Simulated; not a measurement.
# Rb2I6Sc2, PBEsol: a self-consistent calculation at fixed positions

Program: an electronic-structure code (development build), plane waves with its own PAW datasets. The cell is a known structure type with other elements put in, at an estimated volume. It was generated, and needn't be a real material.

## Input

Lengths are in Å, energies in eV and positions fractional. Keys for the starting density, mixing and convergence are left out.

```yaml
crystal:
  lattice:
    - [4.145756, 7.18066, 0.0]
    - [-4.145756, 7.18066, 0.0]
    - [0.0, 0.0, 6.913676]
  atoms:
    - { symbol: Rb, position: [0.3333, 0.3334, 0.25] }
    - { symbol: Rb, position: [0.6666, 0.6667, 0.75] }
    - { symbol: I, position: [0.169, 0.662, 0.75] }
    - { symbol: I, position: [0.338, 0.831, 0.25] }
    - { symbol: I, position: [0.169, 0.169, 0.75] }
    - { symbol: I, position: [0.831, 0.338, 0.25] }
    - { symbol: I, position: [0.662, 0.169, 0.75] }
    - { symbol: I, position: [0.831, 0.831, 0.25] }
    - { symbol: Sc, position: [0.0, 0.0, 0.0] }
    - { symbol: Sc, position: [0.0, 0.0, 0.5] }
kpoints:
  mp_grid: { grid: [3, 3, 3], shift: [0.0, 0.0, 0.5] }
magnetization:
  spin_polarized: false
scf:
  occupations: { method: fermi_dirac, width: 0.0455 }
  lower_state_search: "off"
hamiltonian:
  pseudopotentials: { kind: paw }
  xc: pbesol
basis:
  ecutwfc: 420
```

## Result

- Free energy: -55263.1184 eV per cell, -5526.3118 eV per atom (its zero depends on the PAW datasets)
- Energy extrapolated to zero smearing: -55263.0915 eV per cell
- Valence electrons: 142
- k-points at the start of the run: 8
- Spin: not polarised

Electrons near each atom are the smooth valence density's integral over a sphere (radii in Å: Rb 1.40, I 1.40, Sc 1.40). The spheres may overlap, only waves up to 11 Å⁻¹ are summed, and the values aren't ionic charges.

| Atom | Electrons |
|---|---|
| Rb 1 | 7.41 |
| Rb 2 | 7.41 |
| I 3 | 15.12 |
| I 4 | 15.12 |
| I 5 | 15.12 |
| I 6 | 15.12 |
| I 7 | 15.12 |
| I 8 | 15.12 |
| Sc 9 | 9.47 |
| Sc 10 | 9.47 |

Long-wave Fourier components of the smooth valence density, as its integral over the cell times exp(-iG·r), in electrons:

| h k l | d, Å | Re | Im |
|---|---|---|---|
| 1 0 0 | 7.181 | 25.7 | 0.00 |
| 0 1 0 | 7.181 | 25.7 | 0.00 |
| 1 1 0 | 7.181 | 25.7 | 0.00 |
| 1 0 1 | 4.980 | 13.7 | 0.00 |
| 1 0 -1 | 4.980 | -13.7 | 0.00 |
| 0 1 1 | 4.980 | 13.7 | 0.00 |
| 0 1 -1 | 4.980 | -13.7 | 0.00 |
| 1 1 1 | 4.980 | -13.7 | 0.00 |
| 1 1 -1 | 4.980 | 13.7 | 0.00 |
| 1 -1 0 | 4.146 | 1.69 | 0.01 |
| 2 1 0 | 4.146 | 1.69 | 0.00 |
| 1 2 0 | 4.146 | 1.69 | 0.00 |
| 2 0 0 | 3.590 | -25.4 | 0.00 |
| 0 2 0 | 3.590 | -25.4 | 0.00 |

This state isn't known to be the ground state.
